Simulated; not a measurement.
# Rh6YbAs4, PBE: a self-consistent calculation at fixed positions

Program: an electronic-structure code (development build), plane waves with its own PAW datasets. The cell is a crystal's, with a point defect. It was generated, and needn't be a real material.

## Input

Lengths are in Å, energies in eV and positions fractional. Keys for the starting density, mixing and convergence are left out.

```yaml
crystal:
  lattice:
    - [7.096782, -0.00785, 0.005523]
    - [-3.555189, 6.166933, 0.003124]
    - [0.002877, 0.00354, 3.650925]
  atoms:
    - { symbol: Rh, position: [0.189423, 0.799034, 0.481463] }
    - { symbol: Rh, position: [0.595652, 0.798772, 0.494525] }
    - { symbol: Yb, position: [0.197183, 0.3973, 0.483845] }
    - { symbol: As, position: [0.806324, 0.187056, 0.497343] }
    - { symbol: As, position: [0.383317, 0.191951, 0.512457] }
    - { symbol: As, position: [0.816122, 0.627465, 0.511842] }
    - { symbol: As, position: [0.339262, 0.677094, 0.993872] }
    - { symbol: Rh, position: [0.000948, 0.005815, 0.013185] }
    - { symbol: Rh, position: [0.521572, 0.461438, 0.996841] }
    - { symbol: Rh, position: [0.935393, 0.465787, 0.99917] }
    - { symbol: Rh, position: [0.527858, 0.068074, 0.990439] }
kpoints:
  mp_grid: { grid: [3, 3, 5], shift: [0.0, 0.5, 0.5] }
magnetization:
  spin_polarized: false
scf:
  occupations: { method: fermi_dirac }
  lower_state_search: "off"
hamiltonian:
  pseudopotentials: { kind: paw }
  xc: pbe
basis:
  ecutwfc: 420
```

## Result

- Free energy: -71638.0894 eV per cell, -6512.5536 eV per atom (its zero depends on the PAW datasets)
- Energy extrapolated to zero smearing: -71637.9798 eV per cell
- Valence electrons: 186
- k-points at the start of the run: 23
- Spin: not polarised

Electrons near each atom are the smooth valence density's integral over a sphere (radii in Å: Rh 1.40, Yb 1.40, As 1.40). The spheres may overlap, only waves up to 11 Å⁻¹ are summed, and the values aren't ionic charges.

| Atom | Electrons |
|---|---|
| Rh 1 | 16.66 |
| Rh 2 | 16.66 |
| Yb 3 | 22.90 |
| As 4 | 14.62 |
| As 5 | 14.67 |
| As 6 | 14.55 |
| As 7 | 15.07 |
| Rh 8 | 16.00 |
| Rh 9 | 16.65 |
| Rh 10 | 16.63 |
| Rh 11 | 16.64 |

Long-wave Fourier components of the smooth valence density, as its integral over the cell times exp(-iG·r), in electrons:

| h k l | d, Å | Re | Im |
|---|---|---|---|
| 0 1 0 | 6.163 | -14.0 | -1.12 |
| 1 -1 0 | 6.156 | -7.85 | 9.29 |
| 1 0 0 | 6.144 | -7.63 | -10.9 |
| 0 0 1 | 3.651 | -15.8 | -1.73 |
| 1 -2 0 | 3.559 | -6.12 | -3.08 |
| 1 1 0 | 3.552 | -6.22 | 4.68 |
| 2 -1 0 | 3.548 | 3.92 | -1.47 |
| 0 1 1 | 3.144 | 1.81 | -0.26 |
| 1 0 1 | 3.142 | -9.09 | 3.69 |
| 1 -1 1 | 3.141 | -2.85 | -8.00 |
| 1 -1 -1 | 3.140 | -8.28 | -6.86 |
| 0 1 -1 | 3.139 | 0.67 | 0.17 |
| 1 0 -1 | 3.135 | -4.19 | 9.79 |
| 0 2 0 | 3.082 | 3.21 | -2.98 |

This state isn't known to be the ground state.
